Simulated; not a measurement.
# SnErAu, HSE06: a self-consistent calculation at fixed positions

Program: an electronic-structure code (development build), plane waves with its own PAW datasets. The cell matches entry 1510129 of the Crystallography Open Database, at 1.002 times its volume per atom.

## Input

Lengths are in Å, energies in eV and positions fractional. Keys for the starting density, mixing and convergence are left out.

```yaml
crystal:
  lattice:
    - [0.0, 3.30480012, 3.30480012]
    - [3.30480012, 0.0, 3.30480012]
    - [3.30480012, 3.30480012, 0.0]
  atoms:
    - { symbol: Sn, position: [0.0, 0.0, 0.0] }
    - { symbol: Er, position: [0.5, 0.5, 0.5], spin: 3.0 }
    - { symbol: Au, position: [0.25, 0.25, 0.25] }
kpoints:
  mp_grid: { grid: [3, 3, 3], shift: [0, 0, 0] }
magnetization:
  spin_polarized: true
scf:
  occupations: { method: fermi_dirac }
hamiltonian:
  pseudopotentials: { kind: paw }
  xc: hse06
basis:
  ecutwfc: 420
```

## Result

The hybrid ran on the mesh above. Its free energy and density were then corrected to a 5×5×5 mesh, by adding the change that a PBE run showed between the two meshes.

- Free energy: -31270.5457 eV per cell, -10423.5152 eV per atom (its zero depends on the PAW datasets)
- Valence electrons: 55
- Spin: collinear
- Total spin moment of the cell: about 3.0 μB

Electrons near each atom are the smooth valence density's integral over a sphere (radii in Å: Sn 1.40, Er 1.40, Au 1.40). The spheres may overlap, only waves up to 11 Å⁻¹ are summed, and the values aren't ionic charges. The spin moments are the program's own, from other spheres that don't overlap.

| Atom | Electrons | Spin moment, μB |
|---|---|---|
| Sn 1 | 12.32 | -0.01 |
| Er 2 | 19.82 | 3.03 |
| Au 3 | 18.10 | 0.00 |

Long-wave Fourier components of the smooth valence density, as its integral over the cell times exp(-iG·r), in electrons:

| h k l | d, Å | Re | Im |
|---|---|---|---|
| 0 0 1 | 3.816 | -6.63 | -14.0 |
| 0 1 0 | 3.816 | -6.63 | -14.0 |
| 1 0 0 | 3.816 | -6.63 | -14.0 |
| 1 1 1 | 3.816 | -6.63 | 14.0 |
| 0 1 1 | 3.305 | 11.3 | 0.00 |
| 1 0 1 | 3.305 | 11.3 | 0.00 |
| 1 1 0 | 3.305 | 11.3 | 0.00 |
| 0 1 -1 | 2.337 | 27.0 | 0.00 |
| 1 0 -1 | 2.337 | 27.0 | 0.00 |
| 1 1 2 | 2.337 | 27.0 | 0.00 |
| 1 -1 0 | 2.337 | 27.0 | 0.00 |
| 1 2 1 | 2.337 | 27.0 | 0.00 |
| 2 1 1 | 2.337 | 27.0 | 0.00 |
| 0 1 2 | 1.993 | -4.89 | 6.86 |

This state isn't known to be the ground state. A hybrid can settle in a wrong state on a partly filled d or f shell, so these values are doubtful.
